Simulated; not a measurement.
# Rh12, PBE: a self-consistent calculation at fixed positions

Program: an electronic-structure code (development build), plane waves with its own PAW datasets. The cell is a slab in vacuum. It was generated, and needn't be a real material.

## Input

Lengths are in Å, energies in eV and positions fractional. Keys for the starting density, mixing and convergence are left out.

```yaml
crystal:
  lattice:
    - [2.757535, 0.0, 0.0]
    - [1.425997, -2.398653, 0.0]
    - [0.0, 0.0, 41.70530722]
  atoms:
    - { symbol: Rh, position: [0.144561, 0.174579, 0.20381099] }
    - { symbol: Rh, position: [0.464236, 0.497928, 0.25726014] }
    - { symbol: Rh, position: [0.773624, 0.869134, 0.3093717] }
    - { symbol: Rh, position: [0.111124, 0.167912, 0.3635282] }
    - { symbol: Rh, position: [0.414027, 0.535982, 0.41874058] }
    - { symbol: Rh, position: [0.704309, 0.904882, 0.47352321] }
    - { symbol: Rh, position: [0.005728, 0.241725, 0.52704021] }
    - { symbol: Rh, position: [0.3264, 0.589452, 0.58213744] }
    - { symbol: Rh, position: [0.641603, 0.938791, 0.63511365] }
    - { symbol: Rh, position: [0.946257, 0.279178, 0.68817828] }
    - { symbol: Rh, position: [0.25466, 0.616672, 0.74323336] }
    - { symbol: Rh, position: [0.566649, 0.973068, 0.79618901] }
kpoints:
  mp_grid: { grid: [7, 7, 1], shift: [0.5, 0.0, 0.0] }
magnetization:
  spin_polarized: false
scf:
  occupations: { method: gaussian, width: 0.0125 }
  lower_state_search: "off"
hamiltonian:
  pseudopotentials: { kind: paw }
  xc: pbe
efield:
  axis: 3
  dipole_correction: true
basis:
  ecutwfc: 420
```

## Result

- Free energy: -76832.2365 eV per cell, -6402.6864 eV per atom (its zero depends on the PAW datasets)
- Energy extrapolated to zero smearing: -76832.2354 eV per cell
- Valence electrons: 204
- k-points at the start of the run: 25
- Spin: not polarised

Electrons near each atom are the smooth valence density's integral over a sphere (radii in Å: Rh 1.40). The spheres may overlap, only waves up to 11 Å⁻¹ are summed, and the values aren't ionic charges.

| Atom | Electrons |
|---|---|
| Rh 1 | 16.08 |
| Rh 2 | 16.26 |
| Rh 3 | 16.26 |
| Rh 4 | 16.20 |
| Rh 5 | 16.18 |
| Rh 6 | 16.21 |
| Rh 7 | 16.21 |
| Rh 8 | 16.22 |
| Rh 9 | 16.26 |
| Rh 10 | 16.22 |
| Rh 11 | 16.21 |
| Rh 12 | 16.08 |

Long-wave Fourier components of the smooth valence density, as its integral over the cell times exp(-iG·r), in electrons:

| h k l | d, Å | Re | Im |
|---|---|---|---|
| 0 0 1 | 41.705 | -89.7 | -0.05 |
| 0 0 2 | 20.853 | -41.3 | -0.52 |
| 0 0 3 | 13.902 | 6.82 | 1.19 |
| 0 0 4 | 10.426 | 25.6 | -0.70 |
| 0 0 5 | 8.341 | 13.8 | -0.99 |
| 0 0 6 | 6.951 | -6.55 | 1.85 |
| 0 0 7 | 5.958 | -17.0 | -0.59 |
| 0 0 8 | 5.213 | -6.48 | -0.98 |
| 0 0 9 | 4.634 | 7.25 | 0.46 |
| 0 0 10 | 4.170 | 13.8 | 1.02 |
| 0 0 11 | 3.791 | 2.97 | -0.39 |
| 0 0 12 | 3.475 | -8.35 | -2.11 |
| 0 0 13 | 3.208 | -13.6 | 2.77 |
| 0 0 14 | 2.979 | -1.14 | -0.05 |

This state isn't known to be the ground state.
